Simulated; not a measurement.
# Ho2Sb2, PBE: a self-consistent calculation at fixed positions

Program: an electronic-structure code (development build), plane waves with its own PAW datasets. The cell is a known structure type with other elements put in, at an estimated volume. It was generated, and needn't be a real material.

## Input

Lengths are in Å, energies in eV and positions fractional. Keys for the starting density, mixing and convergence are left out.

```yaml
crystal:
  lattice:
    - [6.24730784, 3.12365392, 3.12365392]
    - [3.12365392, 6.24730784, 3.12365392]
    - [3.12365392, 3.12365392, 6.24730784]
  atoms:
    - { symbol: Ho, position: [0.0, 0.0, 0.0], spin: 4.0 }
    - { symbol: Ho, position: [0.5, 0.5, 0.5], spin: -4.0 }
    - { symbol: Sb, position: [0.25, 0.25, 0.25] }
    - { symbol: Sb, position: [0.75, 0.75, 0.75] }
kpoints:
  mp_grid: { grid: [5, 5, 5], shift: [0.5, 0.5, 0.5] }
magnetization:
  spin_polarized: true
scf:
  occupations: { method: gaussian, width: 0.0329 }
hamiltonian:
  pseudopotentials: { kind: paw }
  xc: pbe
basis:
  ecutwfc: 420
```

## Result

- Free energy: -35611.6924 eV per cell, -8902.9231 eV per atom (its zero depends on the PAW datasets)
- Energy extrapolated to zero smearing: -35611.6883 eV per cell
- Valence electrons: 72
- k-points at the start of the run: 63 (the crystal's symmetry wasn't imposed)
- Spin: collinear
- Total spin moment of the cell: about 0.0 μB

Electrons near each atom are the smooth valence density's integral over a sphere (radii in Å: Ho 1.40, Sb 1.40). The spheres may overlap, only waves up to 11 Å⁻¹ are summed, and the values aren't ionic charges. The spin moments are the program's own, from other spheres that don't overlap.

| Atom | Electrons | Spin moment, μB |
|---|---|---|
| Ho 1 | 18.79 | 3.65 |
| Ho 2 | 18.79 | -3.65 |
| Sb 3 | 13.27 | 0.00 |
| Sb 4 | 13.27 | 0.00 |

Long-wave Fourier components of the smooth valence density, as its integral over the cell times exp(-iG·r), in electrons:

| h k l | d, Å | Re | Im |
|---|---|---|---|
| 0 1 1 | 3.607 | 9.55 | 0.00 |
| 1 1 0 | 3.607 | 9.55 | 0.00 |
| 2 2 2 | 3.607 | 9.56 | 0.00 |
| 1 0 1 | 3.607 | 9.55 | 0.00 |
| 1 2 1 | 3.124 | 46.0 | 0.00 |
| 2 1 1 | 3.124 | 46.0 | 0.00 |
| 1 1 2 | 3.124 | 46.0 | 0.00 |
| 3 3 2 | 2.209 | 34.0 | 0.00 |
| 1 0 -1 | 2.209 | 34.0 | 0.00 |
| 2 3 3 | 2.209 | 34.0 | 0.00 |
| 1 -1 0 | 2.209 | 34.0 | 0.00 |
| 0 1 -1 | 2.209 | 34.0 | 0.00 |
| 3 2 3 | 2.209 | 34.0 | 0.00 |
| 4 3 3 | 1.884 | 6.68 | 0.00 |

This state isn't known to be the ground state. An open f shell has many self-consistent states, and a run often ends in a higher one.
